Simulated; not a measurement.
# Ti2Fe4O10, PBE +U: a self-consistent calculation at fixed positions

Program: an electronic-structure code (development build), plane waves with its own PAW datasets. The cell matches entry 1011342 of the Crystallography Open Database, at 1.044 times its volume per atom.

## Input

Lengths are in Å, energies in eV and positions fractional. Keys for the starting density, mixing and convergence are left out.

```yaml
crystal:
  lattice:
    - [1.88932288, 4.96549556, 0.0]
    - [1.88932288, -4.96549556, 0.0]
    - [0.0, 0.0, -10.07300733]
  atoms:
    - { symbol: Ti, position: [0.19, 0.81, 0.75] }
    - { symbol: Ti, position: [0.81, 0.19, 0.25] }
    - { symbol: Fe, position: [0.135, 0.865, 0.44] }
    - { symbol: Fe, position: [0.865, 0.135, 0.94] }
    - { symbol: Fe, position: [0.865, 0.135, 0.56] }
    - { symbol: Fe, position: [0.135, 0.865, 0.06] }
    - { symbol: O, position: [0.73, 0.27, 0.75] }
    - { symbol: O, position: [0.27, 0.73, 0.25] }
    - { symbol: O, position: [0.045, 0.955, 0.89] }
    - { symbol: O, position: [0.955, 0.045, 0.39] }
    - { symbol: O, position: [0.955, 0.045, 0.11] }
    - { symbol: O, position: [0.045, 0.955, 0.61] }
    - { symbol: O, position: [0.31, 0.69, 0.905] }
    - { symbol: O, position: [0.69, 0.31, 0.405] }
    - { symbol: O, position: [0.69, 0.31, 0.095] }
    - { symbol: O, position: [0.31, 0.69, 0.595] }
kpoints:
  mp_grid: { grid: [5, 5, 2], shift: [0.5, 0.5, 0.5] }
magnetization:
  spin_polarized: true
scf:
  occupations: { method: fermi_dirac }
hamiltonian:
  pseudopotentials: { kind: paw }
  xc: pbe
  hubbard:
    projectors: all-electron-ortho-atomic
    sites:
      - { species: Fe, l: d, u_eff: 2.76 }
      - { species: Ti, l: d, u_eff: 4.6 }
basis:
  ecutwfc: 420
```

## Result

- Free energy: -28587.8232 eV per cell, -1786.7389 eV per atom (its zero depends on the PAW datasets)
- Energy extrapolated to zero smearing: -28587.8230 eV per cell
- Valence electrons: 148
- k-points at the start of the run: 25 (the crystal's symmetry wasn't imposed)
- Spin: collinear
- Total spin moment of the cell: about 0.0 μB

Electrons near each atom are the smooth valence density's integral over a sphere (radii in Å: Ti 1.40, Fe 1.40, O 0.95). The spheres may overlap, only waves up to 11 Å⁻¹ are summed, and the values aren't ionic charges. The spin moments are the program's own, from other spheres that don't overlap.

| Atom | Electrons | Spin moment, μB |
|---|---|---|
| Ti 1 | 11.77 | 0.00 |
| Ti 2 | 11.77 | 0.00 |
| Fe 3 | 15.84 | 3.69 |
| Fe 4 | 15.84 | 3.69 |
| Fe 5 | 15.84 | -3.69 |
| Fe 6 | 15.84 | -3.69 |
| O 7 | 5.76 | 0.00 |
| O 8 | 5.76 | 0.00 |
| O 9 | 5.76 | 0.01 |
| O 10 | 5.76 | 0.01 |
| O 11 | 5.76 | -0.01 |
| O 12 | 5.76 | -0.01 |
| O 13 | 5.75 | 0.12 |
| O 14 | 5.75 | 0.12 |
| O 15 | 5.75 | -0.12 |
| O 16 | 5.75 | -0.12 |

Long-wave Fourier components of the smooth valence density, as its integral over the cell times exp(-iG·r), in electrons:

| h k l | d, Å | Re | Im |
|---|---|---|---|
| 0 0 2 | 5.037 | 22.1 | 0.00 |
| 1 -1 0 | 4.965 | -28.5 | 0.00 |
| 1 -1 1 | 4.454 | -5.17 | 0.00 |
| 1 -1 -1 | 4.454 | 5.17 | 0.00 |
| 1 -1 2 | 3.536 | 14.6 | 0.00 |
| 1 -1 -2 | 3.536 | 14.6 | 0.00 |
| 1 0 0 | 3.532 | 48.1 | 0.00 |
| 0 1 0 | 3.532 | 48.1 | 0.00 |
| 1 0 1 | 3.333 | 5.09 | 0.00 |
| 1 0 -1 | 3.333 | -5.09 | 0.00 |
| 0 1 1 | 3.333 | -5.09 | 0.00 |
| 0 1 -1 | 3.333 | 5.09 | 0.00 |
| 1 0 2 | 2.892 | 18.0 | 0.00 |
| 1 0 -2 | 2.892 | 18.0 | 0.00 |

This state isn't known to be the ground state.
